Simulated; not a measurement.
# Ta4Ga4Mg2, ωPBEh: a self-consistent calculation at fixed positions

Program: an electronic-structure code (development build), plane waves with its own PAW datasets. The cell is a known structure type with other elements put in, then strained and with its atoms displaced. It was generated, and needn't be a real material.

## Input

Lengths are in Å, energies in eV and positions fractional. Keys for the starting density, mixing and convergence are left out.

```yaml
crystal:
  lattice:
    - [7.022345, -0.081801, 0.008799]
    - [-0.081801, 7.126685, -0.001027]
    - [0.004815, -0.000562, 3.872429]
  atoms:
    - { symbol: Ta, position: [0.153335, 0.658165, 0.569462] }
    - { symbol: Ta, position: [0.374404, 0.180517, 0.512955] }
    - { symbol: Ta, position: [0.854994, 0.345057, 0.507548] }
    - { symbol: Ta, position: [0.646117, 0.840423, 0.544971] }
    - { symbol: Ga, position: [0.419146, 0.903077, 0.032398] }
    - { symbol: Ga, position: [0.134017, 0.3604, 0.991107] }
    - { symbol: Ga, position: [0.636189, 0.117599, 0.987205] }
    - { symbol: Ga, position: [0.928636, 0.628019, 0.018108] }
    - { symbol: Mg, position: [0.02371, 0.012546, 0.009499] }
    - { symbol: Mg, position: [0.499981, 0.462464, 0.969539] }
kpoints:
  mp_grid: { grid: [2, 2, 3], shift: [0, 0, 0] }
magnetization:
  spin_polarized: false
scf:
  occupations: { method: fermi_dirac }
hamiltonian:
  pseudopotentials: { kind: paw }
  xc: wpbeh
basis:
  ecutwfc: 420
```

## Result

The hybrid ran on the mesh above. Its free energy and density were then corrected to a 3×3×5 mesh, by adding the change that a PBE run showed between the two meshes.

- Free energy: -58671.7567 eV per cell, -5867.1757 eV per atom (its zero depends on the PAW datasets)
- Valence electrons: 124
- k-points at the start of the run: 8
- Spin: not polarised

Electrons near each atom are the smooth valence density's integral over a sphere (radii in Å: Ta 1.40, Ga 1.40, Mg 1.40). The spheres may overlap, only waves up to 11 Å⁻¹ are summed, and the values aren't ionic charges.

| Atom | Electrons |
|---|---|
| Ta 1 | 11.03 |
| Ta 2 | 10.97 |
| Ta 3 | 10.87 |
| Ta 4 | 10.97 |
| Ga 5 | 12.64 |
| Ga 6 | 12.45 |
| Ga 7 | 12.64 |
| Ga 8 | 12.53 |
| Mg 9 | 8.97 |
| Mg 10 | 9.08 |

Long-wave Fourier components of the smooth valence density, as its integral over the cell times exp(-iG·r), in electrons:

| h k l | d, Å | Re | Im |
|---|---|---|---|
| 0 1 0 | 7.125 | 1.28 | -5.31 |
| 1 0 0 | 7.021 | -1.11 | -1.30 |
| 1 -1 0 | 5.060 | -20.4 | 0.60 |
| 1 1 0 | 4.944 | -22.1 | 7.01 |
| 0 0 1 | 3.872 | 24.2 | 6.20 |
| 0 2 0 | 3.563 | 2.48 | 2.74 |
| 2 0 0 | 3.510 | 17.5 | -5.25 |
| 0 1 -1 | 3.403 | 3.64 | 0.32 |
| 0 1 1 | 3.402 | 2.88 | -5.69 |
| 1 0 1 | 3.394 | 2.05 | -3.17 |
| 1 0 -1 | 3.387 | 1.34 | -1.26 |
| 1 -2 0 | 3.207 | -5.55 | 8.54 |
| 2 -1 0 | 3.178 | 1.59 | -6.98 |
| 1 2 0 | 3.148 | 0.72 | -7.89 |

This state isn't known to be the ground state.
